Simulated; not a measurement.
# TiCs2Br6, r2SCAN: a self-consistent calculation at fixed positions

Program: an electronic-structure code (development build), plane waves with its own PAW datasets. The cell is a known structure type with other elements put in, at an estimated volume. It was generated, and needn't be a real material.

## Input

Lengths are in Å, energies in eV and positions fractional. Keys for the starting density, mixing and convergence are left out.

```yaml
crystal:
  lattice:
    - [0.0, 5.38759, 5.38759]
    - [5.38759, 0.0, 5.38759]
    - [5.38759, 5.38759, 0.0]
  atoms:
    - { symbol: Ti, position: [0.0, 0.0, 0.0] }
    - { symbol: Cs, position: [0.25, 0.25, 0.25] }
    - { symbol: Cs, position: [0.75, 0.75, 0.75] }
    - { symbol: Br, position: [0.77, 0.23, 0.23] }
    - { symbol: Br, position: [0.23, 0.77, 0.23] }
    - { symbol: Br, position: [0.23, 0.77, 0.77] }
    - { symbol: Br, position: [0.77, 0.23, 0.77] }
    - { symbol: Br, position: [0.23, 0.23, 0.77] }
    - { symbol: Br, position: [0.77, 0.77, 0.23] }
kpoints:
  mp_grid: { grid: [3, 3, 3], shift: [0.0, 0.0, 0.0] }
magnetization:
  spin_polarized: false
scf:
  occupations: { method: methfessel_paxton, width: 0.1874 }
  lower_state_search: "off"
hamiltonian:
  pseudopotentials: { kind: paw }
  xc: r2scan
basis:
  ecutwfc: 500
```

## Result

- Free energy: -30649.1438 eV per cell, -3405.4604 eV per atom (its zero depends on the PAW datasets)
- Energy extrapolated to zero smearing: -30649.1438 eV per cell
- Valence electrons: 72
- k-points at the start of the run: 4
- Spin: not polarised

Electrons near each atom are the smooth valence density's integral over a sphere (radii in Å: Ti 1.40, Cs 1.40, Br 1.40). The spheres may overlap, only waves up to 11 Å⁻¹ are summed, and the values aren't ionic charges.

| Atom | Electrons |
|---|---|
| Ti 1 | 10.92 |
| Cs 2 | 6.67 |
| Cs 3 | 6.67 |
| Br 4 | 6.14 |
| Br 5 | 6.14 |
| Br 6 | 6.14 |
| Br 7 | 6.14 |
| Br 8 | 6.14 |
| Br 9 | 6.14 |

Long-wave Fourier components of the smooth valence density, as its integral over the cell times exp(-iG·r), in electrons:

| h k l | d, Å | Re | Im |
|---|---|---|---|
| 0 0 1 | 6.221 | 14.6 | 0.00 |
| 0 1 0 | 6.221 | 14.6 | 0.00 |
| 1 0 0 | 6.221 | 14.6 | 0.00 |
| 1 1 1 | 6.221 | 14.6 | 0.00 |
| 0 1 1 | 5.388 | 8.69 | 0.00 |
| 1 0 1 | 5.388 | 8.69 | 0.00 |
| 1 1 0 | 5.388 | 8.69 | 0.00 |
| 1 2 1 | 3.810 | 9.41 | 0.00 |
| 2 1 1 | 3.810 | 9.41 | 0.00 |
| 0 1 -1 | 3.810 | 9.41 | 0.00 |
| 1 0 -1 | 3.810 | 9.41 | 0.00 |
| 1 1 2 | 3.810 | 9.41 | 0.00 |
| 1 -1 0 | 3.810 | 9.41 | 0.00 |
| 0 1 2 | 3.249 | 6.73 | 0.00 |

This state isn't known to be the ground state.
